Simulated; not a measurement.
# CrBa15O16, PBE: a self-consistent calculation at fixed positions

Program: an electronic-structure code (development build), plane waves with its own PAW datasets. The cell is a crystal's, with a point defect. It was generated, and needn't be a real material.

## Input

Lengths are in Å, energies in eV and positions fractional. Keys for the starting density, mixing and convergence are left out.

```yaml
crystal:
  lattice:
    - [-5.50090253, 5.50090253, 5.50090253]
    - [5.50090253, -5.50090253, 5.50090253]
    - [5.50090253, 5.50090253, -5.50090253]
  atoms:
    - { symbol: Cr, position: [0.0, 0.0, 0.0], spin: 2.0 }
    - { symbol: Ba, position: [0.0, 0.25, 0.75] }
    - { symbol: Ba, position: [0.0, 0.5, 0.5] }
    - { symbol: Ba, position: [0.0, 0.75, 0.25] }
    - { symbol: Ba, position: [0.25, 0.0, 0.75] }
    - { symbol: Ba, position: [0.25, 0.25, 0.5] }
    - { symbol: Ba, position: [0.25, 0.5, 0.25] }
    - { symbol: Ba, position: [0.25, 0.75, 0.0] }
    - { symbol: Ba, position: [0.5, 0.0, 0.5] }
    - { symbol: Ba, position: [0.5, 0.25, 0.25] }
    - { symbol: Ba, position: [0.5, 0.5, 0.0] }
    - { symbol: Ba, position: [0.5, 0.75, 0.75] }
    - { symbol: Ba, position: [0.75, 0.0, 0.25] }
    - { symbol: Ba, position: [0.75, 0.25, 0.0] }
    - { symbol: Ba, position: [0.75, 0.5, 0.75] }
    - { symbol: Ba, position: [0.75, 0.75, 0.5] }
    - { symbol: O, position: [0.5, 0.5, 0.5] }
    - { symbol: O, position: [0.5, 0.75, 0.25] }
    - { symbol: O, position: [0.5, 0.0, 0.0] }
    - { symbol: O, position: [0.5, 0.25, 0.75] }
    - { symbol: O, position: [0.75, 0.5, 0.25] }
    - { symbol: O, position: [0.75, 0.75, 0.0] }
    - { symbol: O, position: [0.75, 0.0, 0.75] }
    - { symbol: O, position: [0.75, 0.25, 0.5] }
    - { symbol: O, position: [0.0, 0.5, 0.0] }
    - { symbol: O, position: [0.0, 0.75, 0.75] }
    - { symbol: O, position: [0.0, 0.0, 0.5] }
    - { symbol: O, position: [0.0, 0.25, 0.25] }
    - { symbol: O, position: [0.25, 0.5, 0.75] }
    - { symbol: O, position: [0.25, 0.75, 0.5] }
    - { symbol: O, position: [0.25, 0.0, 0.25] }
    - { symbol: O, position: [0.25, 0.25, 0.0] }
kpoints:
  mp_grid: { grid: [3, 3, 3], shift: [0.5, 0.5, 0.5] }
magnetization:
  spin_polarized: true
scf:
  occupations: { method: fermi_dirac }
hamiltonian:
  pseudopotentials: { kind: paw }
  xc: pbe
basis:
  ecutwfc: 420
total_charge: 2
```

## Result

- Free energy: -101752.9475 eV per cell, -3179.7796 eV per atom (its zero depends on the PAW datasets)
- Energy extrapolated to zero smearing: -101752.7103 eV per cell
- Valence electrons: 258
- k-points at the start of the run: 4
- Spin: collinear

Electrons near each atom are the smooth valence density's integral over a sphere (radii in Å: Cr 1.40, Ba 1.40, O 0.95). The spheres may overlap, only waves up to 11 Å⁻¹ are summed, and the values aren't ionic charges. The spin moments are the program's own, from other spheres that don't overlap.

| Atom | Electrons | Spin moment, μB |
|---|---|---|
| Cr 1 | 12.39 | 3.61 |
| Ba 2 | 7.41 | 0.00 |
| Ba 3 | 7.40 | -0.01 |
| Ba 4 | 7.41 | 0.00 |
| Ba 5 | 7.41 | 0.00 |
| Ba 6 | 7.41 | 0.00 |
| Ba 7 | 7.41 | 0.00 |
| Ba 8 | 7.41 | 0.00 |
| Ba 9 | 7.40 | -0.01 |
| Ba 10 | 7.41 | 0.00 |
| Ba 11 | 7.40 | -0.01 |
| Ba 12 | 7.41 | 0.00 |
| Ba 13 | 7.41 | 0.00 |
| Ba 14 | 7.41 | 0.00 |
| Ba 15 | 7.41 | 0.00 |
| Ba 16 | 7.41 | 0.00 |
| O 17 | 5.56 | -0.01 |
| O 18 | 5.57 | -0.01 |
| O 19 | 5.56 | -0.01 |
| O 20 | 5.57 | -0.01 |
| O 21 | 5.57 | -0.01 |
| O 22 | 5.52 | -0.13 |
| O 23 | 5.52 | -0.13 |
| O 24 | 5.57 | -0.01 |
| O 25 | 5.56 | -0.01 |
| O 26 | 5.52 | -0.13 |
| O 27 | 5.56 | -0.01 |
| O 28 | 5.52 | -0.13 |
| O 29 | 5.57 | -0.01 |
| O 30 | 5.57 | -0.01 |
| O 31 | 5.52 | -0.13 |
| O 32 | 5.52 | -0.13 |

Long-wave Fourier components of the smooth valence density, as its integral over the cell times exp(-iG·r), in electrons:

| h k l | d, Å | Re | Im |
|---|---|---|---|
| 0 0 1 | 7.779 | 4.60 | 0.00 |
| 0 1 0 | 7.779 | 4.60 | 0.00 |
| 0 1 -1 | 7.779 | 4.60 | 0.00 |
| 1 0 0 | 7.779 | 4.60 | 0.00 |
| 1 0 -1 | 7.779 | 4.60 | 0.00 |
| 1 -1 0 | 7.779 | 4.60 | 0.00 |
| 1 1 -1 | 5.501 | 4.90 | 0.00 |
| 1 -1 1 | 5.501 | 4.90 | 0.00 |
| 1 -1 -1 | 5.501 | 4.90 | 0.00 |
| 2 -1 -1 | 4.492 | 5.42 | 0.00 |
| 0 1 1 | 4.492 | 5.42 | 0.00 |
| 0 1 -2 | 4.492 | 5.42 | 0.00 |
| 0 2 -1 | 4.492 | 5.42 | 0.00 |
| 1 0 1 | 4.492 | 5.42 | 0.00 |

This state isn't known to be the ground state.
